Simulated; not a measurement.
# ZrS, Hartree-Fock: a self-consistent calculation at fixed positions

Program: an electronic-structure code (development build), plane waves with its own PAW datasets. The cell is a known structure type with other elements put in, at an estimated volume. It was generated, and needn't be a real material.

## Input

Lengths are in Å, energies in eV and positions fractional. Keys for the starting density, mixing and convergence are left out.

```yaml
crystal:
  lattice:
    - [0.0, 2.669242, 2.669242]
    - [2.669242, 0.0, 2.669242]
    - [2.669242, 2.669242, 0.0]
  atoms:
    - { symbol: Zr, position: [0.0, 0.0, 0.0] }
    - { symbol: S, position: [0.5, 0.5, 0.5] }
kpoints:
  mp_grid: { grid: [4, 4, 4], shift: [0, 0, 0] }
magnetization:
  spin_polarized: false
scf:
  occupations: { method: cold, width: 0.0705 }
hamiltonian:
  pseudopotentials: { kind: paw }
  xc: hf
basis:
  ecutwfc: 420
```

## Result

The hybrid ran on the mesh above. Its free energy and density were then corrected to a 6×6×6 mesh, by adding the change that a PBE run showed between the two meshes.

- Free energy: -5026.3505 eV per cell, -2513.1753 eV per atom (its zero depends on the PAW datasets)
- Valence electrons: 18
- k-points at the start of the run: 8
- Spin: not polarised

Electrons near each atom are the smooth valence density's integral over a sphere (radii in Å: Zr 1.40, S 1.32). The spheres may overlap, only waves up to 11 Å⁻¹ are summed, and the values aren't ionic charges.

| Atom | Electrons |
|---|---|
| Zr 1 | 9.80 |
| S 2 | 5.69 |

Long-wave Fourier components of the smooth valence density, as its integral over the cell times exp(-iG·r), in electrons:

| h k l | d, Å | Re | Im |
|---|---|---|---|
| 0 0 1 | 3.082 | 3.16 | 0.00 |
| 0 1 0 | 3.082 | 3.16 | 0.00 |
| 1 0 0 | 3.082 | 3.16 | 0.00 |
| 1 1 1 | 3.082 | 3.16 | 0.00 |
| 0 1 1 | 2.669 | 7.02 | 0.00 |
| 1 0 1 | 2.669 | 7.02 | 0.00 |
| 1 1 0 | 2.669 | 7.02 | 0.00 |
| 0 1 -1 | 1.887 | 3.33 | 0.00 |
| 1 0 -1 | 1.887 | 3.33 | 0.00 |
| 1 1 2 | 1.887 | 3.33 | 0.00 |
| 1 2 1 | 1.887 | 3.33 | 0.00 |
| 1 -1 0 | 1.887 | 3.33 | 0.00 |
| 2 1 1 | 1.887 | 3.33 | 0.00 |
| 1 1 -1 | 1.610 | 1.77 | 0.00 |

This state isn't known to be the ground state.
